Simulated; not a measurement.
# Cu6N2, r2SCAN: a self-consistent calculation at fixed positions

Program: an electronic-structure code (development build), plane waves with its own PAW datasets. The cell is a known structure type with other elements put in, at an estimated volume. It was generated, and needn't be a real material.

## Input

Lengths are in Å, energies in eV and positions fractional. Keys for the starting density, mixing and convergence are left out.

```yaml
crystal:
  lattice:
    - [4.909281, 0.0, 0.0]
    - [0.0, 3.863041, 0.0]
    - [0.0, 0.0, 4.238614]
  atoms:
    - { symbol: Cu, position: [0.0, 0.5, 0.667] }
    - { symbol: Cu, position: [0.5, 0.0, 0.333] }
    - { symbol: "N", position: [0.0, 0.0, 0.333] }
    - { symbol: "N", position: [0.5, 0.5, 0.667] }
    - { symbol: Cu, position: [0.25, 0.0, 0.833] }
    - { symbol: Cu, position: [0.75, 0.0, 0.833] }
    - { symbol: Cu, position: [0.75, 0.5, 0.167] }
    - { symbol: Cu, position: [0.25, 0.5, 0.167] }
kpoints:
  mp_grid: { grid: [4, 5, 4], shift: [0.5, 0.0, 0.0] }
magnetization:
  spin_polarized: false
scf:
  occupations: { method: gaussian, width: 0.0389 }
  lower_state_search: "off"
hamiltonian:
  pseudopotentials: { kind: paw }
  xc: r2scan
basis:
  ecutwfc: 500
```

## Result

- Free energy: -40549.9733 eV per cell, -5068.7467 eV per atom (its zero depends on the PAW datasets)
- Energy extrapolated to zero smearing: -40549.9720 eV per cell
- Valence electrons: 124
- k-points at the start of the run: 18
- Spin: not polarised

Electrons near each atom are the smooth valence density's integral over a sphere (radii in Å: Cu 1.40, N 1.02). The spheres may overlap, only waves up to 11 Å⁻¹ are summed, and the values aren't ionic charges.

| Atom | Electrons |
|---|---|
| Cu 1 | 18.82 |
| Cu 2 | 18.82 |
| N 3 | 4.53 |
| N 4 | 4.53 |
| Cu 5 | 18.80 |
| Cu 6 | 18.80 |
| Cu 7 | 18.80 |
| Cu 8 | 18.80 |

Long-wave Fourier components of the smooth valence density, as the integral over the cell of the density times exp(-iG·r), in electrons:

| h k l | d, Å | Re | Im |
|---|---|---|---|
| 0 0 1 | 4.239 | 12.4 | 0.00 |
| 1 0 1 | 3.208 | 0.00 | 20.0 |
| 1 0 -1 | 3.208 | 0.00 | -20.0 |
| 1 1 0 | 3.036 | -22.6 | 0.00 |
| 1 -1 0 | 3.036 | -22.6 | 0.00 |
| 0 1 1 | 2.855 | 0.00 | 19.1 |
| 0 1 -1 | 2.855 | 0.00 | -19.1 |
| 1 1 1 | 2.468 | 10.3 | 0.00 |
| 1 1 -1 | 2.468 | 10.3 | 0.00 |
| 1 -1 1 | 2.468 | 10.3 | 0.00 |
| 1 -1 -1 | 2.468 | 10.3 | 0.00 |
| 2 0 0 | 2.455 | -20.8 | 0.00 |
| 2 0 1 | 2.124 | -37.9 | 0.00 |
| 2 0 -1 | 2.124 | -37.9 | 0.00 |

This state isn't known to be the ground state.
